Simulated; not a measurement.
# NiSnTh, PBE: a self-consistent calculation at fixed positions

Program: an electronic-structure code (development build), plane waves with its own PAW datasets. The cell is strained, with displaced atoms. It was generated, and needn't be a real material.

## Input

Lengths are in Å, energies in eV and positions fractional. Keys for the starting density, mixing and convergence are left out.

```yaml
crystal:
  lattice:
    - [0.000123, 3.212899, 3.212059]
    - [3.211845, 0.000122, 3.21206]
    - [3.213222, 3.214277, -0.001255]
  atoms:
    - { symbol: Ni, position: [0.993262, 0.006682, 0.006693] }
    - { symbol: Sn, position: [0.255184, 0.240301, 0.24379] }
    - { symbol: Th, position: [0.758504, 0.760097, 0.730852] }
kpoints:
  mp_grid: { grid: [5, 5, 5], shift: [0.0, 0.0, 0.0] }
magnetization:
  spin_polarized: false
scf:
  occupations: { method: fermi_dirac }
  lower_state_search: "off"
hamiltonian:
  pseudopotentials: { kind: paw }
  xc: pbe
basis:
  ecutwfc: 420
```

## Result

- Free energy: -25099.4741 eV per cell, -8366.4914 eV per atom (its zero depends on the PAW datasets)
- Energy extrapolated to zero smearing: -25099.4633 eV per cell
- Valence electrons: 44
- k-points at the start of the run: 63
- Spin: not polarised

Electrons near each atom are the smooth valence density's integral over a sphere (radii in Å: Ni 1.38, Sn 1.40, Th 1.40). The spheres may overlap, only waves up to 11 Å⁻¹ are summed, and the values aren't ionic charges.

| Atom | Electrons |
|---|---|
| Ni 1 | 17.88 |
| Sn 2 | 12.49 |
| Th 3 | 8.67 |

Long-wave Fourier components of the smooth valence density, as its integral over the cell times exp(-iG·r), in electrons:

| h k l | d, Å | Re | Im |
|---|---|---|---|
| 0 0 1 | 3.712 | 14.6 | -4.79 |
| 1 1 1 | 3.709 | 14.3 | 3.47 |
| 0 1 0 | 3.709 | 15.9 | -4.73 |
| 1 0 0 | 3.709 | 14.9 | -3.47 |
| 1 0 1 | 3.213 | 1.08 | -0.35 |
| 1 1 0 | 3.213 | 1.11 | 0.27 |
| 0 1 1 | 3.212 | 1.08 | -2.30 |
| 1 1 2 | 2.272 | 19.3 | -0.11 |
| 0 1 -1 | 2.272 | 19.3 | -0.18 |
| 1 0 -1 | 2.272 | 19.3 | 0.24 |
| 2 1 1 | 2.272 | 19.4 | 0.13 |
| 1 -1 0 | 2.271 | 19.3 | 0.42 |
| 1 2 1 | 2.271 | 19.3 | -0.29 |
| 1 0 2 | 1.938 | 10.0 | 3.67 |

This state isn't known to be the ground state.
